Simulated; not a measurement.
# SeO2Gd2, a composed functional: a self-consistent calculation at fixed positions

Program: an electronic-structure code (development build), plane waves with its own PAW datasets. The cell matches entry 2310835 of the Crystallography Open Database, at 1.026 times its volume per atom.

## Input

Lengths are in Å, energies in eV and positions fractional. Keys for the starting density, mixing and convergence are left out.

```yaml
crystal:
  lattice:
    - [3.906169, 0.0, 0.0]
    - [-1.953084, 3.382845, 0.0]
    - [0.0, 0.0, 6.912698]
  atoms:
    - { symbol: Se, position: [0.0, 0.0, 0.0] }
    - { symbol: O, position: [0.3333, 0.6667, 0.62] }
    - { symbol: O, position: [0.6667, 0.3333, 0.38] }
    - { symbol: Gd, position: [0.3333, 0.6667, 0.29], spin: 7.0 }
    - { symbol: Gd, position: [0.6667, 0.3333, 0.71], spin: -7.0 }
kpoints:
  mp_grid: { grid: [3, 3, 2], shift: [0, 0, 0] }
magnetization:
  spin_polarized: true
scf:
  occupations: { method: fermi_dirac }
hamiltonian:
  pseudopotentials: { kind: paw }
  xc:
    exchange: pbe
    correlation: pbe
    exx: { coeff: 0.444, omega: 0.243 }
basis:
  ecutwfc: 420
```

## Result

The hybrid ran on the mesh above. Its free energy and density were then corrected to a 5×5×3 mesh, by adding the change that a PBE run showed between the two meshes.

- Free energy: -25291.4283 eV per cell, -5058.2857 eV per atom (its zero depends on the PAW datasets)
- Valence electrons: 64
- k-points at the start of the run: 8
- Spin: collinear
- Total spin moment of the cell: about 0.0 μB

Electrons near each atom are the smooth valence density's integral over a sphere (radii in Å: Se 1.40, O 0.95, Gd 1.40). The spheres may overlap, only waves up to 11 Å⁻¹ are summed, and the values aren't ionic charges. The spin moments are the program's own, from other spheres that don't overlap.

| Atom | Electrons | Spin moment, μB |
|---|---|---|
| Se 1 | 15.23 | 0.00 |
| O 2 | 5.78 | 0.02 |
| O 3 | 5.78 | -0.02 |
| Gd 4 | 15.66 | 6.90 |
| Gd 5 | 15.66 | -6.90 |

Long-wave Fourier components of the smooth valence density, as its integral over the cell times exp(-iG·r), in electrons:

| h k l | d, Å | Re | Im |
|---|---|---|---|
| 0 0 1 | 6.913 | -1.38 | 0.00 |
| 0 0 2 | 3.456 | -7.66 | 0.00 |
| 0 1 0 | 3.383 | -4.64 | 0.00 |
| 1 0 0 | 3.383 | -4.64 | 0.00 |
| 1 -1 0 | 3.383 | -4.66 | 0.00 |
| 0 1 1 | 3.038 | 29.2 | 0.00 |
| 0 1 -1 | 3.038 | 5.05 | 0.00 |
| 1 0 1 | 3.038 | 5.05 | 0.00 |
| 1 0 -1 | 3.038 | 29.2 | 0.00 |
| 1 -1 1 | 3.038 | 29.2 | 0.00 |
| 1 -1 -1 | 3.038 | 5.06 | 0.00 |
| 0 1 2 | 2.418 | 16.0 | 0.00 |
| 0 1 -2 | 2.418 | 16.7 | 0.00 |
| 1 0 2 | 2.418 | 16.7 | 0.00 |

This state isn't known to be the ground state.
